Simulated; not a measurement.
# Cd4F4O8, PBEsol: a self-consistent calculation at fixed positions

Program: an electronic-structure code (development build), plane waves with its own PAW datasets. The cell is a known structure type with other elements put in, at an estimated volume. It was generated, and needn't be a real material.

## Input

Lengths are in Å, energies in eV and positions fractional. Keys for the starting density, mixing and convergence are left out.

```yaml
crystal:
  lattice:
    - [4.917374, 0.0, 0.0]
    - [0.0, 5.120684, 0.0]
    - [0.0, 0.0, 6.94866]
  atoms:
    - { symbol: Cd, position: [0.20529, 0.6001, 0.16435] }
    - { symbol: Cd, position: [0.29471, 0.3999, 0.66435] }
    - { symbol: Cd, position: [0.70529, 0.8999, 0.83565] }
    - { symbol: Cd, position: [0.79471, 0.1001, 0.33565] }
    - { symbol: F, position: [0.3659, 0.3221, 0.0846] }
    - { symbol: F, position: [0.1341, 0.6779, 0.5846] }
    - { symbol: F, position: [0.8659, 0.1779, 0.9154] }
    - { symbol: F, position: [0.6341, 0.8221, 0.4154] }
    - { symbol: O, position: [0.9369, 0.4463, 0.2431] }
    - { symbol: O, position: [0.5631, 0.5537, 0.7431] }
    - { symbol: O, position: [0.4369, 0.0537, 0.7569] }
    - { symbol: O, position: [0.0631, 0.9463, 0.2569] }
    - { symbol: O, position: [0.1046, 0.6642, 0.9502] }
    - { symbol: O, position: [0.3954, 0.3358, 0.4502] }
    - { symbol: O, position: [0.6046, 0.8358, 0.0498] }
    - { symbol: O, position: [0.8954, 0.1642, 0.5498] }
kpoints:
  mp_grid: { grid: [4, 4, 3], shift: [0.0, 0.5, 0.0] }
magnetization:
  spin_polarized: false
scf:
  occupations: { method: fermi_dirac }
  lower_state_search: "off"
hamiltonian:
  pseudopotentials: { kind: paw }
  xc: pbesol
basis:
  ecutwfc: 420
```

## Result

- Free energy: -40367.0243 eV per cell, -2522.9390 eV per atom (its zero depends on the PAW datasets)
- Energy extrapolated to zero smearing: -40366.8119 eV per cell
- Valence electrons: 156
- k-points at the start of the run: 12
- Spin: not polarised

Electrons near each atom are the smooth valence density's integral over a sphere (radii in Å: Cd 1.40, F 0.96, O 0.95). The spheres may overlap, only waves up to 11 Å⁻¹ are summed, and the values aren't ionic charges.

| Atom | Electrons |
|---|---|
| Cd 1 | 21.50 |
| Cd 2 | 21.50 |
| Cd 3 | 21.50 |
| Cd 4 | 21.50 |
| F 5 | 6.80 |
| F 6 | 6.80 |
| F 7 | 6.80 |
| F 8 | 6.80 |
| O 9 | 5.83 |
| O 10 | 5.83 |
| O 11 | 5.83 |
| O 12 | 5.83 |
| O 13 | 5.81 |
| O 14 | 5.81 |
| O 15 | 5.81 |
| O 16 | 5.81 |

Long-wave Fourier components of the smooth valence density, as its integral over the cell times exp(-iG·r), in electrons:

| h k l | d, Å | Re | Im |
|---|---|---|---|
| 0 1 1 | 4.122 | 0.00 | 16.1 |
| 0 1 -1 | 4.122 | 0.00 | 16.1 |
| 1 0 1 | 4.014 | 0.00 | -20.3 |
| 1 0 -1 | 4.014 | 0.00 | 20.3 |
| 1 1 0 | 3.547 | 0.00 | 51.6 |
| 1 -1 0 | 3.547 | 0.00 | 51.6 |
| 0 0 2 | 3.474 | -19.4 | 0.00 |
| 1 1 1 | 3.159 | -8.28 | -18.2 |
| 1 1 -1 | 3.159 | -8.28 | 18.2 |
| 1 -1 1 | 3.159 | -8.28 | 18.2 |
| 1 -1 -1 | 3.159 | -8.28 | -18.2 |
| 0 1 2 | 2.875 | 0.00 | 40.8 |
| 0 1 -2 | 2.875 | 0.00 | -40.8 |
| 1 0 2 | 2.837 | -50.0 | 0.00 |

This state isn't known to be the ground state.
